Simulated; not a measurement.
# Hg2Na, PBE: a self-consistent calculation at fixed positions

Program: an electronic-structure code (development build), plane waves with its own PAW datasets. The cell is strained, with displaced atoms. It was generated, and needn't be a real material.

## Input

Lengths are in Å, energies in eV and positions fractional. Keys for the starting density, mixing and convergence are left out.

```yaml
crystal:
  lattice:
    - [2.556439, 4.504493, 0.035179]
    - [-2.527936, 4.488037, 0.088671]
    - [-0.034361, 0.045931, 3.350429]
  atoms:
    - { symbol: Hg, position: [0.296464, 0.367075, 0.47518] }
    - { symbol: Hg, position: [0.660536, 0.695162, 0.470203] }
    - { symbol: Na, position: [0.011479, 0.988488, 0.933753] }
kpoints:
  mp_grid: { grid: [4, 4, 5], shift: [0.0, 0.0, 0.0] }
magnetization:
  spin_polarized: false
scf:
  occupations: { method: fermi_dirac }
  lower_state_search: "off"
hamiltonian:
  pseudopotentials: { kind: paw }
  xc: pbe
basis:
  ecutwfc: 420
```

## Result

- Free energy: -29113.9515 eV per cell, -9704.6505 eV per atom (its zero depends on the PAW datasets)
- Energy extrapolated to zero smearing: -29113.9301 eV per cell
- Valence electrons: 49
- k-points at the start of the run: 42
- Spin: not polarised

Electrons near each atom are the smooth valence density's integral over a sphere (radii in Å: Hg 1.40, Na 1.40). The spheres may overlap, only waves up to 11 Å⁻¹ are summed, and the values aren't ionic charges.

| Atom | Electrons |
|---|---|
| Hg 1 | 18.57 |
| Hg 2 | 18.57 |
| Na 3 | 8.24 |

Long-wave Fourier components of the smooth valence density, as its integral over the cell times exp(-iG·r), in electrons:

| h k l | d, Å | Re | Im |
|---|---|---|---|
| 1 1 0 | 4.495 | -10.6 | 1.10 |
| 1 0 0 | 4.438 | -5.57 | -2.33 |
| 0 1 0 | 4.412 | -8.52 | 3.74 |
| 0 0 1 | 3.349 | -20.5 | -1.83 |
| 1 1 1 | 2.722 | 18.4 | 3.98 |
| 0 1 1 | 2.709 | 17.6 | 2.69 |
| 1 0 -1 | 2.679 | 14.6 | -3.29 |
| 1 0 1 | 2.667 | 15.1 | 5.03 |
| 1 1 -1 | 2.651 | 18.3 | -5.52 |
| 0 1 -1 | 2.628 | 16.2 | -6.09 |
| 2 1 0 | 2.589 | 27.5 | 1.15 |
| 1 2 0 | 2.574 | 27.0 | -5.00 |
| 1 -1 0 | 2.542 | 26.1 | 5.98 |
| 2 2 0 | 2.248 | -0.71 | 0.79 |

This state isn't known to be the ground state.
